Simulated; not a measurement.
# Mg4Ni4Ge4, a composed functional: a self-consistent calculation at fixed positions

Program: an electronic-structure code (development build), plane waves with its own PAW datasets. The cell is strained, with displaced atoms. It was generated, and needn't be a real material.

## Input

Lengths are in Å, energies in eV and positions fractional. Keys for the starting density, mixing and convergence are left out.

```yaml
crystal:
  lattice:
    - [6.451897, 0.047488, 0.130368]
    - [0.029865, 4.042992, -0.001727]
    - [0.139801, -0.002944, 6.881171]
  atoms:
    - { symbol: Mg, position: [0.982026, 0.240918, 0.705555] }
    - { symbol: Mg, position: [0.508362, 0.760548, 0.191529] }
    - { symbol: Mg, position: [0.503082, 0.270363, 0.806789] }
    - { symbol: Mg, position: [0.999568, 0.753846, 0.319536] }
    - { symbol: Ni, position: [0.35649, 0.249683, 0.43881] }
    - { symbol: Ni, position: [0.160883, 0.761493, 0.947803] }
    - { symbol: Ni, position: [0.86526, 0.271359, 0.068521] }
    - { symbol: Ni, position: [0.67274, 0.800415, 0.533175] }
    - { symbol: Ge, position: [0.210648, 0.2392, 0.138621] }
    - { symbol: Ge, position: [0.282659, 0.744431, 0.616413] }
    - { symbol: Ge, position: [0.70295, 0.270364, 0.389764] }
    - { symbol: Ge, position: [0.779097, 0.739516, 0.887348] }
kpoints:
  mp_grid: { grid: [3, 5, 3], shift: [0.0, 0.5, 0.0] }
magnetization:
  spin_polarized: false
scf:
  occupations: { method: fermi_dirac }
  lower_state_search: "off"
hamiltonian:
  pseudopotentials: { kind: paw }
  xc: { exchange: { pbe: 0.2, b88: 0.8 }, correlation: lyp }
basis:
  ecutwfc: 420
```

## Result

- Free energy: -48307.6282 eV per cell, -4025.6357 eV per atom (its zero depends on the PAW datasets)
- Energy extrapolated to zero smearing: -48307.5477 eV per cell
- Valence electrons: 168
- k-points at the start of the run: 23
- Spin: not polarised

Electrons near each atom are the smooth valence density's integral over a sphere (radii in Å: Mg 1.40, Ni 1.38, Ge 1.40). The spheres may overlap, only waves up to 11 Å⁻¹ are summed, and the values aren't ionic charges.

| Atom | Electrons |
|---|---|
| Mg 1 | 9.02 |
| Mg 2 | 9.08 |
| Mg 3 | 8.99 |
| Mg 4 | 9.11 |
| Ni 5 | 18.00 |
| Ni 6 | 17.78 |
| Ni 7 | 17.89 |
| Ni 8 | 18.03 |
| Ge 9 | 13.33 |
| Ge 10 | 13.20 |
| Ge 11 | 13.51 |
| Ge 12 | 13.24 |

Long-wave Fourier components of the smooth valence density, as its integral over the cell times exp(-iG·r), in electrons:

| h k l | d, Å | Re | Im |
|---|---|---|---|
| 0 0 1 | 6.877 | -2.17 | -5.05 |
| 1 0 0 | 6.447 | 0.90 | 1.62 |
| 1 0 1 | 4.802 | 30.1 | -2.22 |
| 1 0 -1 | 4.611 | 30.4 | -3.48 |
| 0 1 0 | 4.043 | 2.25 | -0.45 |
| 0 1 -1 | 3.487 | 15.1 | 0.39 |
| 0 1 1 | 3.483 | -23.8 | 1.58 |
| 1 1 0 | 3.448 | -1.49 | 0.39 |
| 0 0 2 | 3.438 | 25.0 | 3.69 |
| 1 -1 0 | 3.402 | -1.04 | -1.55 |
| 2 0 0 | 3.224 | -26.2 | 1.29 |
| 1 1 1 | 3.108 | 11.1 | -6.11 |
| 1 0 2 | 3.086 | -10.9 | -1.83 |
| 1 -1 1 | 3.077 | -13.4 | -3.14 |

This state isn't known to be the ground state.
